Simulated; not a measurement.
# H4K2O2, Hartree-Fock: a self-consistent calculation at fixed positions

Program: an electronic-structure code (development build), plane waves with its own PAW datasets. The cell is a known structure type with other elements put in, at an estimated volume. It was generated, and needn't be a real material.

## Input

Lengths are in Å, energies in eV and positions fractional. Keys for the starting density, mixing and convergence are left out.

```yaml
crystal:
  lattice:
    - [4.617341, 0.0, 0.0]
    - [0.0, 3.93068, 0.0]
    - [-0.633168, 0.0, 6.23345]
  atoms:
    - { symbol: H, position: [0.29, 0.04, 0.88] }
    - { symbol: H, position: [0.71, 0.54, 0.12] }
    - { symbol: H, position: [0.71, 0.96, 0.12] }
    - { symbol: H, position: [0.29, 0.46, 0.88] }
    - { symbol: K, position: [0.228, 0.25, 0.295] }
    - { symbol: K, position: [0.772, 0.75, 0.705] }
    - { symbol: O, position: [0.289, 0.25, 0.778] }
    - { symbol: O, position: [0.711, 0.75, 0.222] }
kpoints:
  mp_grid: { grid: [3, 3, 2], shift: [0, 0, 0] }
magnetization:
  spin_polarized: false
scf:
  occupations: { method: fermi_dirac }
hamiltonian:
  pseudopotentials: { kind: paw }
  xc: hf
basis:
  ecutwfc: 420
```

## Result

The hybrid ran on the mesh above. Its free energy and density were then corrected to a 4×5×3 mesh, by adding the change that a PBE run showed between the two meshes.

- Free energy: -4221.0907 eV per cell, -527.6363 eV per atom (its zero depends on the PAW datasets)
- Valence electrons: 34
- k-points at the start of the run: 8
- Spin: not polarised

Electrons near each atom are the smooth valence density's integral over a sphere (radii in Å: H 0.66, K 1.40, O 0.95). The spheres may overlap, only waves up to 11 Å⁻¹ are summed, and the values aren't ionic charges.

| Atom | Electrons |
|---|---|
| H 1 | 0.89 |
| H 2 | 0.89 |
| H 3 | 0.89 |
| H 4 | 0.89 |
| K 5 | 7.84 |
| K 6 | 7.84 |
| O 7 | 5.93 |
| O 8 | 5.93 |

Long-wave Fourier components of the smooth valence density, as its integral over the cell times exp(-iG·r), in electrons:

| h k l | d, Å | Re | Im |
|---|---|---|---|
| 0 0 1 | 6.234 | 0.34 | 0.00 |
| 1 0 0 | 4.594 | -1.47 | 0.00 |
| 1 0 -1 | 3.890 | -1.35 | 0.00 |
| 1 0 1 | 3.531 | -1.05 | 0.00 |
| 0 1 1 | 3.325 | -0.60 | 0.00 |
| 0 1 -1 | 3.325 | 0.60 | 0.00 |
| 0 0 2 | 3.117 | -17.4 | 0.00 |
| 1 1 0 | 2.987 | -19.2 | 0.00 |
| 1 -1 0 | 2.987 | 19.2 | 0.00 |
| 1 1 -1 | 2.765 | 4.29 | 0.00 |
| 1 -1 -1 | 2.765 | -4.29 | 0.00 |
| 1 0 -2 | 2.709 | -8.57 | 0.00 |
| 1 1 1 | 2.627 | -2.35 | 0.00 |
| 1 -1 1 | 2.627 | 2.35 | 0.00 |

This state isn't known to be the ground state.
